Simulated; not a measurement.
# GeO5Ba2MoMn, RPBE with spin-orbit coupling: a self-consistent calculation at fixed positions

Program: an electronic-structure code (development build), plane waves with its own PAW datasets. The cell is a crystal's, with a point defect. It was generated, and needn't be a real material.

## Input

Lengths are in Å, energies in eV and positions fractional. Keys for the starting density, mixing and convergence are left out.

```yaml
crystal:
  lattice:
    - [0.018454, 4.145598, 4.161061]
    - [4.16035, 0.004122, 4.175393]
    - [4.159418, 4.158998, 0.005054]
  atoms:
    - { symbol: Ge, position: [0.76999, 0.246575, 0.23335] }
    - { symbol: O, position: [0.2307, 0.75723, 0.257051] }
    - { symbol: O, position: [0.266822, 0.741358, 0.728188] }
    - { symbol: O, position: [0.732863, 0.28917, 0.722705] }
    - { symbol: O, position: [0.262923, 0.231263, 0.757418] }
    - { symbol: O, position: [0.717949, 0.742326, 0.287276] }
    - { symbol: Ba, position: [0.237883, 0.228669, 0.277967] }
    - { symbol: Ba, position: [0.746443, 0.76704, 0.752209] }
    - { symbol: Mo, position: [0.533942, 0.479694, 0.506723] }
    - { symbol: Mn, position: [0.051083, 0.977733, 0.940307] }
kpoints:
  mp_grid: { grid: [4, 4, 4], shift: [0.5, 0.5, 0.5] }
magnetization:
  noncollinear: true
  spin_orbit: true
scf:
  occupations: { method: fermi_dirac }
hamiltonian:
  pseudopotentials: { kind: paw_fr }
  xc: rpbe
total_charge: 1
basis:
  ecutwfc: 420
```

## Result

- Free energy: -27955.0022 eV per cell, -2795.5002 eV per atom (its zero depends on the PAW datasets)
- Energy extrapolated to zero smearing: -27954.8775 eV per cell
- Valence electrons: 92
- k-points at the start of the run: 32
- Spin: spinor wavefunctions, with every site's spin moment under 0.01 μB

Electrons near each atom are the smooth valence density's integral over a sphere (radii in Å: Ge 1.40, O 0.95, Ba 1.40, Mo 1.40, Mn 1.40). The spheres may overlap, only waves up to 11 Å⁻¹ are summed, and the values aren't ionic charges.

| Atom | Electrons |
|---|---|
| Ge 1 | 13.56 |
| O 2 | 5.52 |
| O 3 | 5.68 |
| O 4 | 5.79 |
| O 5 | 5.59 |
| O 6 | 5.65 |
| Ba 7 | 7.42 |
| Ba 8 | 7.40 |
| Mo 9 | 13.84 |
| Mn 10 | 14.79 |

Long-wave Fourier components of the smooth valence density, as its integral over the cell times exp(-iG·r), in electrons:

| h k l | d, Å | Re | Im |
|---|---|---|---|
| 1 1 1 | 4.809 | 0.40 | -2.78 |
| 0 1 0 | 4.803 | 2.73 | -5.80 |
| 0 0 1 | 4.801 | -1.59 | -1.34 |
| 1 0 0 | 4.781 | 1.38 | 4.54 |
| 1 1 0 | 4.166 | 27.4 | -6.98 |
| 0 1 1 | 4.151 | 13.7 | 3.90 |
| 1 0 1 | 4.150 | 27.3 | -4.11 |
| 1 2 1 | 2.947 | 9.50 | 0.67 |
| 0 1 -1 | 2.943 | 20.7 | -1.73 |
| 1 1 2 | 2.941 | 8.64 | -0.60 |
| 2 1 1 | 2.937 | 20.2 | -6.90 |
| 1 0 -1 | 2.933 | 8.21 | -4.95 |
| 1 -1 0 | 2.929 | 8.86 | -7.20 |
| 1 2 0 | 2.514 | -0.05 | -5.22 |

A later search on this cell and these settings reached a state 114 meV per atom lower, so the state above isn't the ground state.
